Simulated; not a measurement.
# Cr2Pt6, a composed functional: a self-consistent calculation at fixed positions

Program: an electronic-structure code (development build), plane waves with its own PAW datasets. The cell is a known structure type with other elements put in, at an estimated volume. It was generated, and needn't be a real material.

## Input

Lengths are in Å, energies in eV and positions fractional. Keys for the starting density, mixing and convergence are left out.

```yaml
crystal:
  lattice:
    - [3.823077, 3.823077, 0.0]
    - [3.823077, -3.823077, 0.0]
    - [0.0, 0.0, 3.823077]
  atoms:
    - { symbol: Cr, position: [0.0, 0.0, 0.0], spin: 3.0 }
    - { symbol: Cr, position: [0.5, 0.5, 0.0], spin: 3.0 }
    - { symbol: Pt, position: [0.25, 0.75, 0.5] }
    - { symbol: Pt, position: [0.75, 0.25, 0.5] }
    - { symbol: Pt, position: [0.25, 0.25, 0.5] }
    - { symbol: Pt, position: [0.75, 0.75, 0.5] }
    - { symbol: Pt, position: [0.0, 0.5, 0.0] }
    - { symbol: Pt, position: [0.5, 0.0, 0.0] }
kpoints:
  mp_grid: { grid: [4, 4, 5], shift: [0.0, 0.0, 0.0] }
magnetization:
  spin_polarized: true
scf:
  occupations: { method: fermi_dirac }
hamiltonian:
  pseudopotentials: { kind: paw }
  xc: { exchange: r2scan, correlation: pbe }
basis:
  ecutwfc: 500
```

## Result

- Free energy: -81976.6879 eV per cell, -10247.0860 eV per atom (its zero depends on the PAW datasets)
- Energy extrapolated to zero smearing: -81976.5455 eV per cell
- Valence electrons: 136
- k-points at the start of the run: 18
- Spin: collinear
- Total spin moment of the cell: about 6.0 μB

Electrons near each atom are the smooth valence density's integral over a sphere (radii in Å: Cr 1.40, Pt 1.40). The spheres may overlap, only waves up to 11 Å⁻¹ are summed, and the values aren't ionic charges. The spin moments are the program's own, from other spheres that don't overlap.

| Atom | Electrons | Spin moment, μB |
|---|---|---|
| Cr 1 | 13.49 | 3.03 |
| Cr 2 | 13.49 | 3.03 |
| Pt 3 | 17.31 | -0.04 |
| Pt 4 | 17.31 | -0.04 |
| Pt 5 | 17.31 | -0.04 |
| Pt 6 | 17.31 | -0.04 |
| Pt 7 | 17.31 | -0.04 |
| Pt 8 | 17.31 | -0.04 |

Long-wave Fourier components of the smooth valence density, as its integral over the cell times exp(-iG·r), in electrons:

| h k l | d, Å | Re | Im |
|---|---|---|---|
| 0 0 1 | 3.823 | -4.63 | 0.00 |
| 1 1 0 | 3.823 | -4.63 | 0.00 |
| 1 -1 0 | 3.823 | -4.63 | 0.00 |
| 0 2 0 | 2.703 | -2.19 | 0.00 |
| 1 1 1 | 2.703 | -2.19 | 0.00 |
| 1 1 -1 | 2.703 | -2.19 | 0.00 |
| 1 -1 1 | 2.703 | -2.19 | 0.00 |
| 1 -1 -1 | 2.703 | -2.19 | 0.00 |
| 2 0 0 | 2.703 | -2.19 | 0.00 |
| 0 2 1 | 2.207 | 59.5 | 0.00 |
| 0 2 -1 | 2.207 | 59.5 | 0.00 |
| 2 0 1 | 2.207 | 59.5 | 0.00 |
| 2 0 -1 | 2.207 | 59.5 | 0.00 |
| 0 0 2 | 1.911 | 47.9 | 0.00 |

This state isn't known to be the ground state.
